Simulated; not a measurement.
# Yb4Mg2S8, a composed functional: a self-consistent calculation at fixed positions

Program: an electronic-structure code (development build), plane waves with its own PAW datasets. The cell is strained, with displaced atoms. It was generated, and needn't be a real material.

## Input

Lengths are in Å, energies in eV and positions fractional. Keys for the starting density, mixing and convergence are left out.

```yaml
crystal:
  lattice:
    - [-0.098429, 5.577144, 5.6127]
    - [5.419988, 0.031146, 5.483126]
    - [5.504323, 5.531904, -0.053189]
  atoms:
    - { symbol: Yb, position: [0.629133, 0.64126, 0.621418] }
    - { symbol: Yb, position: [0.125195, 0.63198, 0.641718] }
    - { symbol: Yb, position: [0.631867, 0.62606, 0.116131] }
    - { symbol: Yb, position: [0.637955, 0.127132, 0.614406] }
    - { symbol: Mg, position: [0.010774, 0.991746, 0.993894] }
    - { symbol: Mg, position: [0.263511, 0.256069, 0.241904] }
    - { symbol: S, position: [0.358931, 0.381324, 0.382362] }
    - { symbol: S, position: [0.360685, 0.904906, 0.880421] }
    - { symbol: S, position: [0.371145, 0.39065, 0.851636] }
    - { symbol: S, position: [0.876864, 0.378701, 0.86419] }
    - { symbol: S, position: [0.879362, 0.38814, 0.363876] }
    - { symbol: S, position: [0.878529, 0.866454, 0.871427] }
    - { symbol: S, position: [0.39313, 0.861145, 0.373437] }
    - { symbol: S, position: [0.876992, 0.884834, 0.375684] }
kpoints:
  mp_grid: { grid: [3, 3, 3], shift: [0.5, 0.0, 0.5] }
magnetization:
  spin_polarized: false
scf:
  occupations: { method: fermi_dirac }
  lower_state_search: "off"
hamiltonian:
  pseudopotentials: { kind: paw }
  xc: { exchange: slater, correlation: pbe }
basis:
  ecutwfc: 420
```

## Result

- Free energy: -64536.9906 eV per cell, -4609.7850 eV per atom (its zero depends on the PAW datasets)
- Energy extrapolated to zero smearing: -64536.5878 eV per cell
- Valence electrons: 164
- k-points at the start of the run: 14
- Spin: not polarised

Electrons near each atom are the smooth valence density's integral over a sphere (radii in Å: Yb 1.40, Mg 1.40, S 1.32). The spheres may overlap, only waves up to 11 Å⁻¹ are summed, and the values aren't ionic charges.

| Atom | Electrons |
|---|---|
| Yb 1 | 21.97 |
| Yb 2 | 22.06 |
| Yb 3 | 21.97 |
| Yb 4 | 21.98 |
| Mg 5 | 9.19 |
| Mg 6 | 9.09 |
| S 7 | 5.24 |
| S 8 | 5.25 |
| S 9 | 5.29 |
| S 10 | 5.26 |
| S 11 | 5.22 |
| S 12 | 5.34 |
| S 13 | 5.27 |
| S 14 | 5.26 |

Long-wave Fourier components of the smooth valence density, as its integral over the cell times exp(-iG·r), in electrons:

| h k l | d, Å | Re | Im |
|---|---|---|---|
| 1 0 0 | 6.503 | -19.3 | 22.6 |
| 0 0 1 | 6.433 | -20.6 | 23.5 |
| 1 1 1 | 6.351 | -22.6 | -21.0 |
| 0 1 0 | 6.304 | -20.2 | 24.4 |
| 1 1 0 | 5.572 | -1.77 | 1.02 |
| 1 0 1 | 5.538 | 2.77 | 0.00 |
| 0 1 1 | 5.509 | -5.16 | 0.79 |
| 1 0 -1 | 3.984 | 15.5 | -5.68 |
| 2 1 1 | 3.955 | 15.7 | 0.38 |
| 1 -1 0 | 3.910 | 15.6 | 0.28 |
| 1 1 2 | 3.902 | 15.0 | -4.16 |
| 0 1 -1 | 3.901 | 15.5 | 1.08 |
| 1 2 1 | 3.855 | 15.2 | -2.15 |
| 2 1 0 | 3.399 | 35.4 | 30.2 |

This state isn't known to be the ground state.
